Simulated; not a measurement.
# Ga2Rh2, r2SCAN: a self-consistent calculation at fixed positions

Program: an electronic-structure code (development build), plane waves with its own PAW datasets. The cell is strained, with displaced atoms. It was generated, and needn't be a real material.

## Input

Lengths are in Å, energies in eV and positions fractional. Keys for the starting density, mixing and convergence are left out.

```yaml
crystal:
  lattice:
    - [2.966002, 0.009434, -2.953609]
    - [0.00317, 2.960158, -0.006265]
    - [2.961619, -0.003095, 2.949225]
  atoms:
    - { symbol: Ga, position: [0.998265, 0.003096, 0.979689] }
    - { symbol: Ga, position: [0.50283, 0.006523, 0.51269] }
    - { symbol: Rh, position: [0.013939, 0.490564, 0.493888] }
    - { symbol: Rh, position: [0.524887, 0.484348, 0.959712] }
kpoints:
  mp_grid: { grid: [4, 6, 4], shift: [0.5, 0.5, 0.0] }
magnetization:
  spin_polarized: false
scf:
  occupations: { method: fermi_dirac }
  lower_state_search: "off"
hamiltonian:
  pseudopotentials: { kind: paw }
  xc: r2scan
basis:
  ecutwfc: 500
```

## Result

- Free energy: -20413.5732 eV per cell, -5103.3933 eV per atom (its zero depends on the PAW datasets)
- Energy extrapolated to zero smearing: -20413.5511 eV per cell
- Valence electrons: 60
- k-points at the start of the run: 48
- Spin: not polarised

Electrons near each atom are the smooth valence density's integral over a sphere (radii in Å: Ga 1.40, Rh 1.40). The spheres may overlap, only waves up to 11 Å⁻¹ are summed, and the values aren't ionic charges.

| Atom | Electrons |
|---|---|
| Ga 1 | 12.58 |
| Ga 2 | 12.64 |
| Rh 3 | 16.76 |
| Rh 4 | 16.72 |

Long-wave Fourier components of the smooth valence density, as the integral over the cell of the density times exp(-iG·r), in electrons:

| h k l | d, Å | Re | Im |
|---|---|---|---|
| 1 0 0 | 4.186 | 0.11 | 1.22 |
| 0 0 1 | 4.180 | -0.47 | 5.04 |
| 1 0 1 | 2.964 | -3.34 | -0.14 |
| 0 1 0 | 2.960 | -3.20 | -2.25 |
| 1 0 -1 | 2.951 | -2.33 | 5.13 |
| 1 1 0 | 2.422 | 0.01 | 0.14 |
| 0 1 -1 | 2.417 | 0.02 | 0.05 |
| 0 1 1 | 2.414 | 0.51 | -0.33 |
| 1 -1 0 | 2.412 | -0.19 | -0.86 |
| 1 1 1 | 2.097 | 28.4 | 1.32 |
| 1 1 -1 | 2.095 | 28.2 | -3.48 |
| 2 0 0 | 2.093 | 28.1 | -3.53 |
| 1 -1 1 | 2.092 | 28.5 | -0.06 |
| 0 0 2 | 2.090 | 27.3 | 4.66 |

This state isn't known to be the ground state.
